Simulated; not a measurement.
# Hg4Ag8I8S4, a composed functional: a self-consistent calculation at fixed positions

Program: an electronic-structure code (development build), plane waves with its own PAW datasets. The cell is a slab in vacuum. It was generated, and needn't be a real material.

## Input

Lengths are in Å, energies in eV and positions fractional. Keys for the starting density, mixing and convergence are left out.

```yaml
crystal:
  lattice:
    - [6.950621, 0.0, 0.0]
    - [-0.077195, -7.465883, 0.0]
    - [0.0, 0.0, 23.274332]
  atoms:
    - { symbol: Hg, position: [0.091451, 0.050606, 0.046382] }
    - { symbol: Hg, position: [0.067836, 0.563206, 0.346338] }
    - { symbol: Hg, position: [0.582393, 0.074579, 0.051879] }
    - { symbol: Hg, position: [0.566762, 0.601717, 0.34672] }
    - { symbol: Ag, position: [0.213421, 0.934557, 0.256405] }
    - { symbol: Ag, position: [0.209592, 0.433577, 0.545934] }
    - { symbol: Ag, position: [0.697813, 0.715233, 0.151915] }
    - { symbol: Ag, position: [0.684967, 0.266143, 0.449299] }
    - { symbol: Ag, position: [0.223528, 0.420705, 0.140655] }
    - { symbol: Ag, position: [0.179672, 0.940667, 0.447798] }
    - { symbol: Ag, position: [0.707908, 0.263827, 0.249463] }
    - { symbol: Ag, position: [0.716748, 0.758102, 0.554906] }
    - { symbol: I, position: [0.307219, 0.791853, 0.142699] }
    - { symbol: I, position: [0.276359, 0.309284, 0.443937] }
    - { symbol: I, position: [0.801626, 0.884177, 0.258499] }
    - { symbol: I, position: [0.787642, 0.381997, 0.563188] }
    - { symbol: I, position: [0.275908, 0.281533, 0.244809] }
    - { symbol: I, position: [0.283602, 0.822023, 0.562976] }
    - { symbol: I, position: [0.82386, 0.379016, 0.143535] }
    - { symbol: I, position: [0.77224, 0.87571, 0.445125] }
    - { symbol: S, position: [0.320108, 0.310286, 0.049928] }
    - { symbol: S, position: [0.289219, 0.834044, 0.344616] }
    - { symbol: S, position: [0.836546, 0.852356, 0.03548] }
    - { symbol: S, position: [0.801564, 0.371987, 0.344482] }
kpoints:
  mp_grid: { grid: [3, 3, 1], shift: [0.0, 0.5, 0.0] }
magnetization:
  spin_polarized: false
scf:
  occupations: { method: fermi_dirac }
  lower_state_search: "off"
hamiltonian:
  pseudopotentials: { kind: paw }
  xc:
    exchange: { pbe: { weight: 1.0, kappa: 0.768, mu: 0.1784 } }
    correlation: pbe
basis:
  ecutwfc: 420
```

## Result

- Free energy: -178811.4724 eV per cell, -7450.4780 eV per atom (its zero depends on the PAW datasets)
- Energy extrapolated to zero smearing: -178811.4719 eV per cell
- Valence electrons: 392
- k-points at the start of the run: 5
- Spin: not polarised

Electrons near each atom are the smooth valence density's integral over a sphere (radii in Å: Hg 1.40, Ag 1.40, I 1.40, S 1.32). The spheres may overlap, only waves up to 11 Å⁻¹ are summed, and the values aren't ionic charges.

| Atom | Electrons |
|---|---|
| Hg 1 | 18.61 |
| Hg 2 | 18.59 |
| Hg 3 | 18.50 |
| Hg 4 | 18.53 |
| Ag 5 | 18.19 |
| Ag 6 | 17.94 |
| Ag 7 | 17.98 |
| Ag 8 | 17.92 |
| Ag 9 | 18.15 |
| Ag 10 | 17.95 |
| Ag 11 | 18.02 |
| Ag 12 | 17.89 |
| I 13 | 15.10 |
| I 14 | 15.13 |
| I 15 | 15.09 |
| I 16 | 15.06 |
| I 17 | 15.15 |
| I 18 | 15.05 |
| I 19 | 15.15 |
| I 20 | 15.09 |
| S 21 | 5.25 |
| S 22 | 5.33 |
| S 23 | 5.26 |
| S 24 | 5.42 |

Long-wave Fourier components of the smooth valence density, as its integral over the cell times exp(-iG·r), in electrons:

| h k l | d, Å | Re | Im |
|---|---|---|---|
| 0 0 1 | 23.274 | -71.5 | -184 |
| 0 0 2 | 11.637 | 44.0 | -48.6 |
| 0 0 3 | 7.758 | -50.2 | -7.19 |
| 0 1 0 | 7.466 | -0.88 | 1.11 |
| 0 1 1 | 7.109 | 29.7 | -16.1 |
| 0 1 -1 | 7.109 | 37.5 | -19.0 |
| 1 0 0 | 6.950 | 2.07 | -2.97 |
| 1 0 1 | 6.660 | -4.94 | -3.42 |
| 1 0 -1 | 6.660 | 0.39 | -3.36 |
| 0 1 2 | 6.284 | 23.3 | -6.43 |
| 0 1 -2 | 6.284 | 20.6 | -10.9 |
| 1 0 2 | 5.967 | -0.76 | 0.80 |
| 1 0 -2 | 5.967 | 2.64 | -5.96 |
| 0 0 4 | 5.819 | 14.1 | -44.2 |

This state isn't known to be the ground state.
